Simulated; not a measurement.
# AgO2, PBE: a self-consistent calculation at fixed positions

Program: an electronic-structure code (development build), plane waves with its own PAW datasets. The cell is a crystal's, with a point defect. It was generated, and needn't be a real material.

## Input

Lengths are in Å, energies in eV and positions fractional. Keys for the starting density, mixing and convergence are left out.

```yaml
crystal:
  lattice:
    - [1.700869, 2.865736, -0.015635]
    - [-1.579818, 2.795846, 0.046055]
    - [-0.158817, -1.853468, 6.25887]
  atoms:
    - { symbol: Ag, position: [0.030131, 0.017447, 0.017024] }
    - { symbol: O, position: [0.135101, 0.134605, 0.322443] }
    - { symbol: O, position: [0.901028, 0.872396, 0.659043] }
kpoints:
  mp_grid: { grid: [6, 6, 3], shift: [0.0, 0.0, 0.5] }
magnetization:
  spin_polarized: false
scf:
  occupations: { method: fermi_dirac }
  lower_state_search: "off"
hamiltonian:
  pseudopotentials: { kind: paw }
  xc: pbe
basis:
  ecutwfc: 420
```

## Result

- Free energy: -8715.6223 eV per cell, -2905.2074 eV per atom (its zero depends on the PAW datasets)
- Energy extrapolated to zero smearing: -8715.4996 eV per cell
- Valence electrons: 31
- k-points at the start of the run: 56
- Spin: not polarised

Electrons near each atom are the smooth valence density's integral over a sphere (radii in Å: Ag 1.40, O 0.95). The spheres may overlap, only waves up to 11 Å⁻¹ are summed, and the values aren't ionic charges.

| Atom | Electrons |
|---|---|
| Ag 1 | 18.00 |
| O 2 | 5.26 |
| O 3 | 5.14 |

Long-wave Fourier components of the smooth valence density, as its integral over the cell times exp(-iG·r), in electrons:

| h k l | d, Å | Re | Im |
|---|---|---|---|
| 0 0 1 | 6.265 | 11.3 | -2.13 |
| 0 0 2 | 3.133 | 8.07 | -3.24 |
| 1 0 0 | 2.845 | 17.9 | -2.97 |
| 1 1 -1 | 2.792 | 18.5 | -3.60 |
| 1 0 -1 | 2.784 | 13.6 | -1.26 |
| 0 1 0 | 2.769 | 17.2 | -1.42 |
| 1 1 0 | 2.718 | 11.2 | -3.45 |
| 0 1 -1 | 2.642 | 13.7 | -0.20 |
| 0 1 1 | 2.436 | 3.29 | -2.53 |
| 1 0 1 | 2.432 | 3.27 | -2.71 |
| 1 1 -2 | 2.411 | 4.47 | 0.66 |
| 1 0 -2 | 2.322 | 3.64 | 1.74 |
| 1 1 1 | 2.273 | 3.15 | -3.41 |
| 0 1 -2 | 2.197 | 3.13 | 1.86 |

This state isn't known to be the ground state.
